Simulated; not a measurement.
# Ir2BaIn9, a composed functional: a self-consistent calculation at fixed positions

Program: an electronic-structure code (development build), plane waves with its own PAW datasets. The cell is strained, with displaced atoms. It was generated, and needn't be a real material.

## Input

Lengths are in Å, energies in eV and positions fractional. Keys for the starting density, mixing and convergence are left out.

```yaml
crystal:
  lattice:
    - [4.594526, 7.718553, -0.092604]
    - [-4.347535, 7.575953, 0.073495]
    - [-0.08009, -0.00532, 4.272729]
  atoms:
    - { symbol: Ir, position: [0.661062, 0.682855, 0.970557] }
    - { symbol: Ir, position: [0.330991, 0.327405, 0.022377] }
    - { symbol: Ba, position: [0.006811, 0.001972, 0.049091] }
    - { symbol: In, position: [0.433468, 0.767464, 0.539589] }
    - { symbol: In, position: [0.208424, 0.19404, 0.520334] }
    - { symbol: In, position: [0.788613, 0.436919, 0.511346] }
    - { symbol: In, position: [0.569774, 0.224007, 0.501955] }
    - { symbol: In, position: [0.799207, 0.787734, 0.504906] }
    - { symbol: In, position: [0.177096, 0.608686, 0.457827] }
    - { symbol: In, position: [0.98138, 0.489489, 0.011495] }
    - { symbol: In, position: [0.512109, 0.51245, 0.009918] }
    - { symbol: In, position: [0.491705, 0.013059, 0.012345] }
kpoints:
  mp_grid: { grid: [3, 3, 4], shift: [0.5, 0.0, 0.0] }
magnetization:
  spin_polarized: false
scf:
  occupations: { method: fermi_dirac }
  lower_state_search: "off"
hamiltonian:
  pseudopotentials: { kind: paw }
  xc:
    exchange: { pbe: { weight: 1.0, kappa: 0.792, mu: 0.1927 } }
    correlation: pbe
basis:
  ecutwfc: 420
```

## Result

- Free energy: -79890.4330 eV per cell, -6657.5361 eV per atom (its zero depends on the PAW datasets)
- Energy extrapolated to zero smearing: -79890.3844 eV per cell
- Valence electrons: 161
- k-points at the start of the run: 19
- Spin: not polarised

Electrons near each atom are the smooth valence density's integral over a sphere (radii in Å: Ir 1.40, Ba 1.40, In 1.40). The spheres may overlap, only waves up to 11 Å⁻¹ are summed, and the values aren't ionic charges.

| Atom | Electrons |
|---|---|
| Ir 1 | 16.34 |
| Ir 2 | 16.06 |
| Ba 3 | 7.34 |
| In 4 | 11.61 |
| In 5 | 11.48 |
| In 6 | 11.57 |
| In 7 | 11.47 |
| In 8 | 11.51 |
| In 9 | 11.44 |
| In 10 | 11.66 |
| In 11 | 11.69 |
| In 12 | 11.79 |

Long-wave Fourier components of the smooth valence density, as its integral over the cell times exp(-iG·r), in electrons:

| h k l | d, Å | Re | Im |
|---|---|---|---|
| 1 0 0 | 7.823 | -26.4 | 1.82 |
| 1 1 0 | 7.644 | -29.2 | -4.59 |
| 0 1 0 | 7.608 | -27.2 | 2.86 |
| 2 1 0 | 4.489 | 14.5 | 0.62 |
| 1 -1 0 | 4.467 | 16.7 | -5.48 |
| 1 2 0 | 4.367 | 13.4 | 6.13 |
| 0 0 1 | 4.271 | 2.35 | -0.98 |
| 2 0 0 | 3.912 | 2.99 | -1.86 |
| 2 2 0 | 3.822 | -3.45 | 0.73 |
| 0 2 0 | 3.804 | -7.58 | -5.90 |
| 1 0 -1 | 3.802 | -7.19 | 3.41 |
| 0 1 1 | 3.774 | -10.7 | -1.69 |
| 1 1 -1 | 3.731 | -19.4 | -0.40 |
| 1 1 1 | 3.726 | -2.58 | -4.17 |

This state isn't known to be the ground state.
